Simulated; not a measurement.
# La2O2F2, r2SCAN: a self-consistent calculation at fixed positions

Program: an electronic-structure code (development build), plane waves with its own PAW datasets. The cell is a known structure type with other elements put in, at an estimated volume, with no exact symmetry. It was generated, and needn't be a real material.

## Input

Lengths are in Å, energies in eV and positions fractional. Keys for the starting density, mixing and convergence are left out.

```yaml
crystal:
  lattice:
    - [4.16251991, -0.08306721, 0.04553498]
    - [-2.1531984, 3.32487791, -0.053447]
    - [-2.02950832, 1.0770623, 6.91380545]
  atoms:
    - { symbol: La, position: [0.238032, 0.694166, 0.737953] }
    - { symbol: La, position: [0.728031, 0.18457, 0.290095] }
    - { symbol: O, position: [0.460419, 0.724753, 0.113956] }
    - { symbol: O, position: [0.646133, 0.387113, 0.880084] }
    - { symbol: F, position: [0.083178, 0.800918, 0.350159] }
    - { symbol: F, position: [0.890479, 0.110668, 0.64465] }
kpoints:
  mp_grid: { grid: [5, 6, 3], shift: [0.5, 0.5, 0.5] }
magnetization:
  spin_polarized: false
scf:
  occupations: { method: fermi_dirac }
  lower_state_search: "off"
hamiltonian:
  pseudopotentials: { kind: paw }
  xc: r2scan
basis:
  ecutwfc: 500
```

## Result

- Free energy: -15295.0042 eV per cell, -2549.1674 eV per atom (its zero depends on the PAW datasets)
- Energy extrapolated to zero smearing: -15295.0041 eV per cell
- Valence electrons: 48
- k-points at the start of the run: 45
- Spin: not polarised

Electrons near each atom are the smooth valence density's integral over a sphere (radii in Å: La 1.40, O 0.95, F 0.96). The spheres may overlap, only waves up to 11 Å⁻¹ are summed, and the values aren't ionic charges.

| Atom | Electrons |
|---|---|
| La 1 | 8.30 |
| La 2 | 8.48 |
| O 3 | 5.67 |
| O 4 | 5.61 |
| F 5 | 6.84 |
| F 6 | 6.85 |

Long-wave Fourier components of the smooth valence density, as its integral over the cell times exp(-iG·r), in electrons:

| h k l | d, Å | Re | Im |
|---|---|---|---|
| 0 0 1 | 6.945 | -2.03 | 0.28 |
| 1 -1 -1 | 3.513 | 3.64 | -2.35 |
| 0 0 2 | 3.472 | -11.8 | 1.62 |
| 1 -1 0 | 3.416 | -10.3 | 2.67 |
| 1 0 0 | 3.407 | 1.44 | 3.55 |
| 1 0 -1 | 3.265 | -11.7 | -0.98 |
| 0 1 0 | 3.249 | 2.02 | 3.53 |
| 0 1 1 | 3.114 | -2.73 | -2.11 |
| 1 -1 -2 | 2.913 | -11.9 | 1.84 |
| 1 0 1 | 2.887 | -11.1 | 1.85 |
| 0 1 -1 | 2.798 | -11.7 | 3.49 |
| 1 -1 1 | 2.754 | -1.54 | 1.23 |
| 1 0 -2 | 2.646 | -1.81 | -1.17 |
| 0 1 2 | 2.557 | -0.85 | -4.58 |

This state isn't known to be the ground state.
